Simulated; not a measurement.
# Sc2Au2Sb2, a composed functional: a self-consistent calculation at fixed positions

Program: an electronic-structure code (development build), plane waves with its own PAW datasets. The cell is a known structure type with other elements put in, at an estimated volume. It was generated, and needn't be a real material.

## Input

Lengths are in Å, energies in eV and positions fractional. Keys for the starting density, mixing and convergence are left out.

```yaml
crystal:
  lattice:
    - [4.526578, 0.0, 0.0]
    - [-2.263289, 3.920133, 0.0]
    - [0.0, 0.0, 7.31109]
  atoms:
    - { symbol: Sc, position: [0.0, 0.0, 0.5] }
    - { symbol: Au, position: [0.6667, 0.3333, 0.2158] }
    - { symbol: Au, position: [0.6666, 0.3333, 0.7842] }
    - { symbol: Sc, position: [0.0, 0.0, 0.0] }
    - { symbol: Sb, position: [0.3333, 0.6667, 0.297] }
    - { symbol: Sb, position: [0.3334, 0.6667, 0.703] }
kpoints:
  mp_grid: { grid: [5, 5, 3], shift: [0.0, 0.0, 0.0] }
magnetization:
  spin_polarized: false
scf:
  occupations: { method: fermi_dirac }
  lower_state_search: "off"
hamiltonian:
  pseudopotentials: { kind: paw }
  xc: { exchange: { rpw86: 0.16, rpbe: 0.84 }, correlation: lda }
basis:
  ecutwfc: 420
```

## Result

- Free energy: -43980.6910 eV per cell, -7330.1152 eV per atom (its zero depends on the PAW datasets)
- Energy extrapolated to zero smearing: -43980.5886 eV per cell
- Valence electrons: 90
- k-points at the start of the run: 24
- Spin: not polarised

Electrons near each atom are the smooth valence density's integral over a sphere (radii in Å: Sc 1.40, Au 1.40, Sb 1.40). The spheres may overlap, only waves up to 11 Å⁻¹ are summed, and the values aren't ionic charges.

| Atom | Electrons |
|---|---|
| Sc 1 | 9.57 |
| Au 2 | 18.03 |
| Au 3 | 18.03 |
| Sc 4 | 9.41 |
| Sb 5 | 13.37 |
| Sb 6 | 13.37 |

Long-wave Fourier components of the smooth valence density, as its integral over the cell times exp(-iG·r), in electrons:

| h k l | d, Å | Re | Im |
|---|---|---|---|
| 0 0 1 | 7.311 | -0.40 | 0.00 |
| 0 1 0 | 3.920 | -9.64 | -5.99 |
| 1 0 0 | 3.920 | -9.65 | 5.99 |
| 1 -1 0 | 3.920 | -9.65 | -5.99 |
| 0 0 2 | 3.655 | -27.1 | 0.00 |
| 0 1 1 | 3.455 | 0.04 | -9.89 |
| 0 1 -1 | 3.455 | 0.04 | -9.89 |
| 1 0 1 | 3.455 | 0.04 | 9.87 |
| 1 0 -1 | 3.455 | 0.03 | 9.90 |
| 1 -1 1 | 3.455 | 0.04 | -9.87 |
| 1 -1 -1 | 3.455 | 0.03 | -9.90 |
| 0 1 2 | 2.674 | 27.6 | 4.94 |
| 0 1 -2 | 2.674 | 27.6 | 4.94 |
| 1 0 2 | 2.674 | 27.6 | -4.94 |

This state isn't known to be the ground state.
